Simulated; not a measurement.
# O8Cr2Rh4, PBE: a self-consistent calculation at fixed positions

Program: an electronic-structure code (development build), plane waves with its own PAW datasets. The cell is a known structure type with other elements put in, at an estimated volume. It was generated, and needn't be a real material.

## Input

Lengths are in Å, energies in eV and positions fractional. Keys for the starting density, mixing and convergence are left out.

```yaml
crystal:
  lattice:
    - [0.0, 4.2127018, 4.2127018]
    - [4.2127018, 0.0, 4.2127018]
    - [4.2127018, 4.2127018, 0.0]
  atoms:
    - { symbol: O, position: [0.26271, 0.26271, 0.26271] }
    - { symbol: O, position: [0.28813, 0.73729, 0.73729] }
    - { symbol: O, position: [0.26271, 0.26271, 0.71187] }
    - { symbol: O, position: [0.73729, 0.28813, 0.73729] }
    - { symbol: O, position: [0.71187, 0.26271, 0.26271] }
    - { symbol: O, position: [0.73729, 0.73729, 0.73729] }
    - { symbol: O, position: [0.26271, 0.71187, 0.26271] }
    - { symbol: O, position: [0.73729, 0.73729, 0.28813] }
    - { symbol: Cr, position: [0.375, 0.375, 0.375], spin: 1.0 }
    - { symbol: Cr, position: [0.625, 0.625, 0.625], spin: 1.0 }
    - { symbol: Rh, position: [0.0, 0.0, 0.0], spin: 0.49 }
    - { symbol: Rh, position: [0.5, 0.0, 0.0], spin: 0.0 }
    - { symbol: Rh, position: [0.0, 0.0, 0.5], spin: -0.49 }
    - { symbol: Rh, position: [0.0, 0.5, 0.0], spin: -0.49 }
kpoints:
  mp_grid: { grid: [4, 4, 4], shift: [0.0, 0.0, 0.0] }
magnetization:
  spin_polarized: true
scf:
  occupations: { method: fermi_dirac }
  lower_state_search: "off"
hamiltonian:
  pseudopotentials: { kind: paw }
  xc: pbe
basis:
  ecutwfc: 420
```

## Result

- Free energy: -36896.1071 eV per cell, -2635.4362 eV per atom (its zero depends on the PAW datasets)
- Valence electrons: 144
- Spin: collinear
- Total spin moment of the cell: about 0.0 μB

Electrons near each atom are the smooth valence density's integral over a sphere (radii in Å: O 0.95, Cr 1.40, Rh 1.40). The spheres may overlap, only waves up to 11 Å⁻¹ are summed, and the values aren't ionic charges. The spin moments are the program's own, from other spheres that don't overlap.

| Atom | Electrons | Spin moment, μB |
|---|---|---|
| O 1 | 5.78 | 0.01 |
| O 2 | 5.78 | 0.01 |
| O 3 | 5.78 | -0.01 |
| O 4 | 5.78 | -0.01 |
| O 5 | 5.78 | 0.01 |
| O 6 | 5.78 | 0.01 |
| O 7 | 5.78 | -0.01 |
| O 8 | 5.78 | -0.01 |
| Cr 9 | 17.11 | 0.00 |
| Cr 10 | 17.11 | 0.00 |
| Rh 11 | 16.14 | 0.73 |
| Rh 12 | 16.14 | 0.73 |
| Rh 13 | 16.14 | -0.73 |
| Rh 14 | 16.14 | -0.73 |

Long-wave Fourier components of the smooth valence density, as its integral over the cell times exp(-iG·r), in electrons:

| h k l | d, Å | Re | Im |
|---|---|---|---|
| 0 0 1 | 4.864 | 6.45 | 0.00 |
| 0 1 0 | 4.864 | 6.45 | 0.00 |
| 1 0 0 | 4.864 | 6.45 | 0.00 |
| 1 1 1 | 4.864 | -6.45 | 0.00 |
| 0 1 -1 | 2.979 | 19.4 | 0.00 |
| 1 0 -1 | 2.979 | 19.4 | 0.00 |
| 1 1 2 | 2.979 | -19.4 | 0.00 |
| 1 2 1 | 2.979 | -19.4 | 0.00 |
| 1 -1 0 | 2.979 | 19.4 | 0.00 |
| 2 1 1 | 2.979 | -19.4 | 0.00 |
| 0 1 2 | 2.540 | 31.3 | 0.00 |
| 0 2 1 | 2.540 | 31.3 | 0.00 |
| 1 0 2 | 2.540 | 31.3 | 0.00 |
| 1 1 -1 | 2.540 | -31.3 | 0.00 |

This state isn't known to be the ground state.
